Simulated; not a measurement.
# Pa, BLYP with spin-orbit coupling: a self-consistent calculation at fixed positions

Program: an electronic-structure code (development build), plane waves with its own PAW datasets. The cell matches entry 1537782 of the Crystallography Open Database, at 1.016 times its volume per atom.

## Input

Lengths are in Å, energies in eV and positions fractional. Keys for the starting density, mixing and convergence are left out.

```yaml
crystal:
  lattice:
    - [-1.980489, 1.980489, 1.630636]
    - [1.980489, -1.980489, 1.630636]
    - [1.980489, 1.980489, -1.630636]
  atoms:
    - { symbol: Pa, position: [0.0, 0.0, 0.0] }
kpoints:
  mp_grid: { grid: [7, 7, 6], shift: [0.5, 0.5, 0.0] }
magnetization:
  noncollinear: true
  spin_orbit: true
scf:
  occupations: { method: fermi_dirac }
hamiltonian:
  pseudopotentials: { kind: paw_fr }
  xc: blyp
basis:
  ecutwfc: 420
```

## Result

- Free energy: -13759.6975 eV per cell, -13759.6975 eV per atom (its zero depends on the PAW datasets)
- Energy extrapolated to zero smearing: -13759.6563 eV per cell
- Valence electrons: 13
- k-points at the start of the run: 88
- Spin: spinor wavefunctions, with every site's spin moment under 0.01 μB

Electrons near each atom are the smooth valence density's integral over a sphere (radii in Å: Pa 1.40). The spheres may overlap, only waves up to 11 Å⁻¹ are summed, and the values aren't ionic charges.

| Atom | Electrons |
|---|---|
| Pa 1 | 9.98 |

Long-wave Fourier components of the smooth valence density, as its integral over the cell times exp(-iG·r), in electrons:

| h k l | d, Å | Re | Im |
|---|---|---|---|
| 0 0 1 | 2.801 | 4.10 | 0.00 |
| 1 -1 0 | 2.801 | 4.10 | 0.00 |
| 0 1 0 | 2.518 | 3.19 | 0.00 |
| 0 1 -1 | 2.518 | 3.19 | 0.00 |
| 1 0 0 | 2.518 | 3.19 | 0.00 |
| 1 0 -1 | 2.518 | 3.19 | 0.00 |
| 1 -1 1 | 1.980 | 1.55 | 0.00 |
| 1 -1 -1 | 1.980 | 1.55 | 0.00 |
| 1 1 -1 | 1.631 | 0.63 | 0.00 |
| 0 1 1 | 1.557 | 0.41 | 0.00 |
| 0 1 -2 | 1.557 | 0.41 | 0.00 |
| 1 0 1 | 1.557 | 0.41 | 0.00 |
| 1 0 -2 | 1.557 | 0.41 | 0.00 |
| 1 -2 0 | 1.557 | 0.41 | 0.00 |

This state isn't known to be the ground state.
